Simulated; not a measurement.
# SrIn2O6, a composed functional: a self-consistent calculation at fixed positions

Program: an electronic-structure code (development build), plane waves with its own PAW datasets. The cell is a known structure type with other elements put in, at an estimated volume. It was generated, and needn't be a real material.

## Input

Lengths are in Å, energies in eV and positions fractional. Keys for the starting density, mixing and convergence are left out.

```yaml
crystal:
  lattice:
    - [2.614273, 4.528052, 0.0]
    - [-2.614273, 4.528052, 0.0]
    - [0.0, 0.0, 5.321269]
  atoms:
    - { symbol: Sr, position: [0.0, 0.0, 0.0] }
    - { symbol: In, position: [0.33333, 0.33334, 0.5] }
    - { symbol: In, position: [0.66667, 0.66666, 0.5] }
    - { symbol: O, position: [0.3798, 0.6202, 0.3035] }
    - { symbol: O, position: [0.0, 0.3798, 0.3035] }
    - { symbol: O, position: [0.6202, 0.0, 0.3035] }
    - { symbol: O, position: [0.0, 0.6202, 0.6965] }
    - { symbol: O, position: [0.6202, 0.3798, 0.6965] }
    - { symbol: O, position: [0.3798, 0.0, 0.6965] }
kpoints:
  mp_grid: { grid: [3, 3, 2], shift: [0, 0, 0] }
magnetization:
  spin_polarized: false
scf:
  occupations: { method: gaussian, width: 0.2015 }
hamiltonian:
  pseudopotentials: { kind: paw }
  xc:
    exchange: pbe
    correlation: pbe
    exx: { coeff: 0.34, omega: 0.157 }
basis:
  ecutwfc: 420
```

## Result

The hybrid ran on the mesh above. Its free energy and density were then corrected to a 4×4×4 mesh, by adding the change that a PBE run showed between the two meshes.

- Free energy: -18144.0522 eV per cell, -2016.0058 eV per atom (its zero depends on the PAW datasets)
- Valence electrons: 72
- k-points at the start of the run: 6
- Spin: not polarised

Electrons near each atom are the smooth valence density's integral over a sphere (radii in Å: Sr 1.40, In 1.40, O 0.95). The spheres may overlap, only waves up to 11 Å⁻¹ are summed, and the values aren't ionic charges.

| Atom | Electrons |
|---|---|
| Sr 1 | 7.99 |
| In 2 | 12.91 |
| In 3 | 12.91 |
| O 4 | 5.70 |
| O 5 | 5.70 |
| O 6 | 5.70 |
| O 7 | 5.70 |
| O 8 | 5.70 |
| O 9 | 5.70 |

Long-wave Fourier components of the smooth valence density, as its integral over the cell times exp(-iG·r), in electrons:

| h k l | d, Å | Re | Im |
|---|---|---|---|
| 0 0 1 | 5.321 | -24.5 | 0.00 |
| 0 1 0 | 4.528 | -7.88 | 0.00 |
| 1 0 0 | 4.528 | -7.88 | 0.00 |
| 1 1 0 | 4.528 | -7.88 | 0.00 |
| 0 1 1 | 3.449 | 15.1 | 0.00 |
| 0 1 -1 | 3.449 | 15.1 | 0.00 |
| 1 0 1 | 3.449 | 15.1 | 0.00 |
| 1 0 -1 | 3.449 | 15.1 | 0.00 |
| 1 1 1 | 3.449 | 15.1 | 0.00 |
| 1 1 -1 | 3.449 | 15.1 | 0.00 |
| 0 0 2 | 2.661 | -1.59 | 0.00 |
| 1 -1 0 | 2.614 | 5.65 | 0.00 |
| 2 1 0 | 2.614 | 5.65 | 0.00 |
| 1 2 0 | 2.614 | 5.65 | 0.00 |

This state isn't known to be the ground state.
